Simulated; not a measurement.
# Pd4SbZrAl6, a composed functional: a self-consistent calculation at fixed positions

Program: an electronic-structure code (development build), plane waves with its own PAW datasets. The cell is a crystal's, with a point defect. It was generated, and needn't be a real material.

## Input

Lengths are in Å, energies in eV and positions fractional. Keys for the starting density, mixing and convergence are left out.

```yaml
crystal:
  lattice:
    - [2.408862, 4.55122, 0.008683]
    - [-2.61263, 4.676644, 4.200488]
    - [2.628719, -4.670375, 4.20386]
  atoms:
    - { symbol: Pd, position: [0.327562, 0.699211, 0.335457] }
    - { symbol: Pd, position: [0.247061, 0.19944, 0.81738] }
    - { symbol: Pd, position: [0.6623, 0.809023, 0.168655] }
    - { symbol: Pd, position: [0.706289, 0.338479, 0.697345] }
    - { symbol: Sb, position: [0.963877, 0.990253, 0.016923] }
    - { symbol: Zr, position: [0.977113, 0.526877, 0.491327] }
    - { symbol: Al, position: [0.496742, 0.524253, 0.02495] }
    - { symbol: Al, position: [0.468768, 0.988738, 0.529302] }
    - { symbol: Al, position: [0.483557, 0.242022, 0.236407] }
    - { symbol: Al, position: [0.502172, 0.754545, 0.759327] }
    - { symbol: Al, position: [0.008276, 0.519361, 0.003029] }
    - { symbol: Al, position: [0.983295, 0.065823, 0.512018] }
kpoints:
  mp_grid: { grid: [4, 3, 3], shift: [0.0, 0.0, 0.5] }
magnetization:
  spin_polarized: false
scf:
  occupations: { method: fermi_dirac, width: 0.0956 }
  lower_state_search: "off"
hamiltonian:
  pseudopotentials: { kind: paw }
  xc: { exchange: r2scan, correlation: pbe }
basis:
  ecutwfc: 500
```

## Result

- Free energy: -41877.9994 eV per cell, -3489.8333 eV per atom (its zero depends on the PAW datasets)
- Energy extrapolated to zero smearing: -41877.9406 eV per cell
- Valence electrons: 117
- k-points at the start of the run: 19
- Spin: not polarised

Electrons near each atom are the smooth valence density's integral over a sphere (radii in Å: Pd 1.40, Sb 1.40, Zr 1.40, Al 1.40). The spheres may overlap, only waves up to 11 Å⁻¹ are summed, and the values aren't ionic charges.

| Atom | Electrons |
|---|---|
| Pd 1 | 17.72 |
| Pd 2 | 17.90 |
| Pd 3 | 17.70 |
| Pd 4 | 17.76 |
| Sb 5 | 12.98 |
| Zr 6 | 9.82 |
| Al 7 | 2.57 |
| Al 8 | 2.57 |
| Al 9 | 2.29 |
| Al 10 | 2.47 |
| Al 11 | 2.81 |
| Al 12 | 2.95 |

Long-wave Fourier components of the smooth valence density, as its integral over the cell times exp(-iG·r), in electrons:

| h k l | d, Å | Re | Im |
|---|---|---|---|
| 0 0 1 | 6.153 | 4.28 | 0.34 |
| 0 1 0 | 6.136 | 0.44 | 3.62 |
| 1 1 -1 | 4.608 | -12.9 | 3.42 |
| 0 1 -1 | 4.503 | -22.5 | 2.01 |
| 1 1 0 | 4.389 | 2.59 | -11.3 |
| 1 0 -1 | 4.375 | 3.77 | -3.97 |
| 1 0 0 | 4.327 | -1.63 | 2.37 |
| 0 1 1 | 4.202 | 67.6 | -5.86 |
| 1 2 -1 | 3.243 | 3.18 | 13.0 |
| 1 1 -2 | 3.243 | 0.06 | 7.51 |
| 1 2 0 | 3.108 | -4.67 | 2.87 |
| 1 0 -2 | 3.103 | -10.2 | -0.38 |
| 0 0 2 | 3.076 | -13.3 | 0.11 |
| 0 2 0 | 3.068 | -17.7 | 2.93 |

This state isn't known to be the ground state.
